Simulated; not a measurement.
# O8Mn2W2, PBE +U: a self-consistent calculation at fixed positions

Program: an electronic-structure code (development build), plane waves with its own PAW datasets. The cell is strained, with displaced atoms. It was generated, and needn't be a real material.

## Input

Lengths are in Å, energies in eV and positions fractional. Keys for the starting density, mixing and convergence are left out.

```yaml
crystal:
  lattice:
    - [4.805733, -0.028106, 0.021273]
    - [-0.033587, 6.018685, 0.046708]
    - [0.098037, 0.039852, 5.119335]
  atoms:
    - { symbol: O, position: [0.252599, 0.407415, 0.137941] }
    - { symbol: O, position: [0.739779, 0.390552, 0.363092] }
    - { symbol: O, position: [0.714687, 0.609586, 0.858703] }
    - { symbol: O, position: [0.251311, 0.630307, 0.609969] }
    - { symbol: O, position: [0.189929, 0.110775, 0.571841] }
    - { symbol: O, position: [0.773172, 0.09041, 0.922677] }
    - { symbol: O, position: [0.809783, 0.917699, 0.417577] }
    - { symbol: O, position: [0.216679, 0.934286, 0.044493] }
    - { symbol: Mn, position: [0.477094, 0.685482, 0.273654], spin: 4.5 }
    - { symbol: Mn, position: [0.506624, 0.345319, 0.707523], spin: -4.5 }
    - { symbol: W, position: [0.981671, 0.155854, 0.237972], spin: 1.0 }
    - { symbol: W, position: [0.994288, 0.82179, 0.726038], spin: -1.0 }
kpoints:
  mp_grid: { grid: [4, 3, 4], shift: [0.5, 0.0, 0.0] }
magnetization:
  spin_polarized: true
scf:
  occupations: { method: fermi_dirac }
hamiltonian:
  pseudopotentials: { kind: paw }
  xc: pbe
  hubbard:
    projectors: atomic
    sites:
      - { species: Mn, l: d, u: 5.2, j: 0.68 }
      - { species: W, l: d, u: 3.02, j: 0.67 }
basis:
  ecutwfc: 420
```

## Result

- Free energy: -33099.9454 eV per cell, -2758.3288 eV per atom (its zero depends on the PAW datasets)
- Energy extrapolated to zero smearing: -33099.9450 eV per cell
- Valence electrons: 106
- k-points at the start of the run: 24
- Spin: collinear
- Total spin moment of the cell: about 0.0 μB

Electrons near each atom are the smooth valence density's integral over a sphere (radii in Å: O 0.95, Mn 1.40, W 1.40). The spheres may overlap, only waves up to 11 Å⁻¹ are summed, and the values aren't ionic charges. The spin moments are the program's own, from other spheres that don't overlap.

| Atom | Electrons | Spin moment, μB |
|---|---|---|
| O 1 | 5.61 | 0.00 |
| O 2 | 5.69 | 0.02 |
| O 3 | 5.66 | 0.03 |
| O 4 | 5.80 | -0.01 |
| O 5 | 5.72 | 0.01 |
| O 6 | 5.70 | 0.01 |
| O 7 | 5.88 | 0.00 |
| O 8 | 5.70 | -0.01 |
| Mn 9 | 14.00 | 4.09 |
| Mn 10 | 14.04 | -4.08 |
| W 11 | 13.08 | -0.01 |
| W 12 | 13.07 | -0.01 |

Long-wave Fourier components of the smooth valence density, as its integral over the cell times exp(-iG·r), in electrons:

| h k l | d, Å | Re | Im |
|---|---|---|---|
| 0 1 0 | 6.018 | 0.36 | 1.29 |
| 0 0 1 | 5.118 | -6.29 | -0.31 |
| 1 0 0 | 4.804 | -0.23 | 0.14 |
| 0 1 1 | 3.929 | 2.52 | -2.66 |
| 0 1 -1 | 3.869 | 3.67 | 0.59 |
| 1 -1 0 | 3.776 | 22.6 | 2.22 |
| 1 1 0 | 3.733 | 27.9 | 0.11 |
| 1 0 1 | 3.545 | 0.46 | -0.07 |
| 1 0 -1 | 3.462 | 3.22 | 0.84 |
| 1 1 1 | 3.057 | -28.7 | -3.85 |
| 1 -1 1 | 3.051 | 27.4 | 4.68 |
| 1 -1 -1 | 3.026 | -33.4 | -0.92 |
| 0 2 0 | 3.009 | -6.68 | -0.53 |
| 1 1 -1 | 2.977 | 22.1 | -2.20 |

This state isn't known to be the ground state.
